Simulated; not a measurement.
# Rb2CrCl4, PBE: a self-consistent calculation at fixed positions

Program: an electronic-structure code (development build), plane waves with its own PAW datasets. The cell matches entry 1533153 of the Crystallography Open Database, at 1.040 times its volume per atom.

## Input

Lengths are in Å, energies in eV and positions fractional. Keys for the starting density, mixing and convergence are left out.

```yaml
crystal:
  lattice:
    - [0.0, 5.208794, 0.0]
    - [5.208794, 0.0, 0.0]
    - [2.604397, 2.604397, -7.986919]
  atoms:
    - { symbol: Rb, position: [0.362, 0.362, 0.276] }
    - { symbol: Rb, position: [0.638, 0.638, 0.724] }
    - { symbol: Cr, position: [0.0, 0.0, 0.0] }
    - { symbol: Cl, position: [0.6544, 0.1544, 0.6912] }
    - { symbol: Cl, position: [0.1544, 0.6544, 0.6912] }
    - { symbol: Cl, position: [0.3456, 0.8456, 0.3088] }
    - { symbol: Cl, position: [0.8456, 0.3456, 0.3088] }
kpoints:
  mp_grid: { grid: [4, 4, 3], shift: [0.5, 0.5, 0.0] }
magnetization:
  spin_polarized: false
scf:
  occupations: { method: fermi_dirac }
  lower_state_search: "off"
hamiltonian:
  pseudopotentials: { kind: paw }
  xc: pbe
basis:
  ecutwfc: 420
```

## Result

- Free energy: -14227.8445 eV per cell, -2032.5492 eV per atom (its zero depends on the PAW datasets)
- Energy extrapolated to zero smearing: -14227.5288 eV per cell
- Valence electrons: 60
- k-points at the start of the run: 16
- Spin: not polarised

Electrons near each atom are the smooth valence density's integral over a sphere (radii in Å: Rb 1.40, Cr 1.40, Cl 1.28). The spheres may overlap, only waves up to 11 Å⁻¹ are summed, and the values aren't ionic charges.

| Atom | Electrons |
|---|---|
| Rb 1 | 7.71 |
| Rb 2 | 7.71 |
| Cr 3 | 12.37 |
| Cl 4 | 6.22 |
| Cl 5 | 6.22 |
| Cl 6 | 6.22 |
| Cl 7 | 6.22 |

Long-wave Fourier components of the smooth valence density, as its integral over the cell times exp(-iG·r), in electrons:

| h k l | d, Å | Re | Im |
|---|---|---|---|
| 0 0 1 | 7.987 | 0.87 | 0.00 |
| 0 1 0 | 4.952 | 3.13 | 0.00 |
| 0 1 1 | 4.952 | 3.13 | 0.00 |
| 1 0 0 | 4.952 | 3.13 | 0.00 |
| 1 0 1 | 4.952 | 3.13 | 0.00 |
| 0 0 2 | 3.994 | -14.7 | 0.00 |
| 0 1 2 | 3.723 | 19.5 | 0.00 |
| 0 1 -1 | 3.723 | 19.5 | 0.00 |
| 1 0 2 | 3.723 | 19.5 | 0.00 |
| 1 0 -1 | 3.723 | 19.5 | 0.00 |
| 1 1 1 | 3.683 | 2.75 | 0.00 |
| 1 -1 0 | 3.683 | 2.75 | 0.00 |
| 1 1 0 | 3.345 | 14.1 | 0.00 |
| 1 1 2 | 3.345 | 14.1 | 0.00 |

This state isn't known to be the ground state.
